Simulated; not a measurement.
# F6RbAgCs2, PBE: a self-consistent calculation at fixed positions

Program: an electronic-structure code (development build), plane waves with its own PAW datasets. The cell is a known structure type with other elements put in, then strained and with its atoms displaced. It was generated, and needn't be a real material.

## Input

Lengths are in Å, energies in eV and positions fractional. Keys for the starting density, mixing and convergence are left out.

```yaml
crystal:
  lattice:
    - [0.008744, 4.690226, 4.687614]
    - [4.698372, -0.001796, 4.698154]
    - [4.687855, 4.690248, 0.008722]
  atoms:
    - { symbol: F, position: [0.765884, 0.240234, 0.228735] }
    - { symbol: F, position: [0.22855, 0.780599, 0.21785] }
    - { symbol: F, position: [0.218947, 0.783256, 0.770452] }
    - { symbol: F, position: [0.767406, 0.222394, 0.774531] }
    - { symbol: F, position: [0.24484, 0.221343, 0.781279] }
    - { symbol: F, position: [0.779636, 0.771605, 0.220245] }
    - { symbol: Rb, position: [0.495582, 0.507335, 0.501687] }
    - { symbol: Ag, position: [0.996988, 0.001314, 0.988276] }
    - { symbol: Cs, position: [0.258661, 0.241924, 0.250859] }
    - { symbol: Cs, position: [0.761418, 0.755191, 0.734995] }
kpoints:
  mp_grid: { grid: [4, 4, 4], shift: [0.5, 0.0, 0.5] }
magnetization:
  spin_polarized: false
scf:
  occupations: { method: fermi_dirac }
  lower_state_search: "off"
hamiltonian:
  pseudopotentials: { kind: paw }
  xc: pbe
basis:
  ecutwfc: 420
```

## Result

- Free energy: -27053.7468 eV per cell, -2705.3747 eV per atom (its zero depends on the PAW datasets)
- Energy extrapolated to zero smearing: -27053.6246 eV per cell
- Valence electrons: 88
- k-points at the start of the run: 32
- Spin: not polarised

Electrons near each atom are the smooth valence density's integral over a sphere (radii in Å: F 0.96, Rb 1.40, Ag 1.40, Cs 1.40). The spheres may overlap, only waves up to 11 Å⁻¹ are summed, and the values aren't ionic charges.

| Atom | Electrons |
|---|---|
| F 1 | 6.63 |
| F 2 | 6.63 |
| F 3 | 6.66 |
| F 4 | 6.65 |
| F 5 | 6.63 |
| F 6 | 6.65 |
| Rb 7 | 7.55 |
| Ag 8 | 18.00 |
| Cs 9 | 6.69 |
| Cs 10 | 6.69 |

Long-wave Fourier components of the smooth valence density, as its integral over the cell times exp(-iG·r), in electrons:

| h k l | d, Å | Re | Im |
|---|---|---|---|
| 0 1 0 | 5.424 | 16.2 | 0.05 |
| 1 1 1 | 5.421 | 13.5 | 1.45 |
| 0 0 1 | 5.407 | 15.4 | 1.25 |
| 1 0 0 | 5.407 | 14.5 | 0.12 |
| 1 0 1 | 4.691 | 24.2 | 0.89 |
| 0 1 1 | 4.689 | 24.2 | 1.36 |
| 1 1 0 | 4.689 | 24.2 | 1.02 |
| 1 2 1 | 3.322 | 14.3 | 2.35 |
| 1 -1 0 | 3.317 | 14.6 | -2.54 |
| 0 1 -1 | 3.317 | 14.9 | -2.33 |
| 1 1 2 | 3.316 | 14.2 | 1.07 |
| 2 1 1 | 3.316 | 14.1 | 2.21 |
| 1 0 -1 | 3.309 | 14.5 | -1.14 |
| 0 2 1 | 2.831 | 7.06 | 1.74 |

This state isn't known to be the ground state.
